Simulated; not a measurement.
# SnF2N2H4, r2SCAN: a self-consistent calculation at fixed positions

Program: an electronic-structure code (development build), plane waves with its own PAW datasets. The cell matches entry 1519014 of the Crystallography Open Database, at 1.010 times its volume per atom.

## Input

Lengths are in Å, energies in eV and positions fractional. Keys for the starting density, mixing and convergence are left out.

```yaml
crystal:
  lattice:
    - [0.0, 3.270506, 0.0]
    - [5.382383, -1.635253, 0.0]
    - [1.374311, 0.0, -4.88503]
  atoms:
    - { symbol: Sn, position: [0.0, 0.0, 0.0] }
    - { symbol: F, position: [0.8812, 0.7624, 0.7537] }
    - { symbol: F, position: [0.1188, 0.2376, 0.2463] }
    - { symbol: "N", position: [0.6067, 0.2134, 0.7706] }
    - { symbol: "N", position: [0.3933, 0.7866, 0.2294] }
    - { symbol: H, position: [0.61, 0.22, 0.566] }
    - { symbol: H, position: [0.39, 0.78, 0.434] }
    - { symbol: H, position: [0.701, 0.402, 0.7762] }
    - { symbol: H, position: [0.299, 0.598, 0.2238] }
kpoints:
  mp_grid: { grid: [6, 4, 4], shift: [0.5, 0.0, 0.0] }
magnetization:
  spin_polarized: false
scf:
  occupations: { method: fermi_dirac, width: 0.0284 }
  lower_state_search: "off"
hamiltonian:
  pseudopotentials: { kind: paw }
  xc: r2scan
basis:
  ecutwfc: 500
```

## Result

- Free energy: -8495.4054 eV per cell, -943.9339 eV per atom (its zero depends on the PAW datasets)
- Energy extrapolated to zero smearing: -8495.4054 eV per cell
- Valence electrons: 42
- k-points at the start of the run: 48
- Spin: not polarised

Electrons near each atom are the smooth valence density's integral over a sphere (radii in Å: Sn 1.40, F 0.96, N 1.02, H 0.66). The spheres may overlap, only waves up to 11 Å⁻¹ are summed, and the values aren't ionic charges.

| Atom | Electrons |
|---|---|
| Sn 1 | 12.61 |
| F 2 | 6.74 |
| F 3 | 6.74 |
| N 4 | 5.37 |
| N 5 | 5.37 |
| H 6 | 0.92 |
| H 7 | 0.92 |
| H 8 | 0.94 |
| H 9 | 0.94 |

Long-wave Fourier components of the smooth valence density, as its integral over the cell times exp(-iG·r), in electrons:

| h k l | d, Å | Re | Im |
|---|---|---|---|
| 0 1 0 | 5.181 | 13.2 | 0.00 |
| 0 0 1 | 4.885 | 11.1 | 0.00 |
| 0 1 1 | 4.161 | 6.87 | 0.00 |
| 0 1 -1 | 3.154 | 11.3 | 0.00 |
| 1 0 0 | 3.119 | 9.73 | 0.00 |
| 1 -1 0 | 3.119 | 9.73 | 0.00 |
| 1 0 1 | 2.732 | -4.69 | 0.00 |
| 1 -1 -1 | 2.732 | -4.69 | 0.00 |
| 0 2 1 | 2.598 | 7.53 | 0.00 |
| 0 2 0 | 2.591 | -9.00 | 0.00 |
| 1 0 -1 | 2.537 | 18.6 | 0.00 |
| 1 -1 1 | 2.537 | 18.6 | 0.00 |
| 0 1 2 | 2.484 | 6.13 | 0.00 |
| 0 0 2 | 2.442 | -8.78 | 0.00 |

This state isn't known to be the ground state.
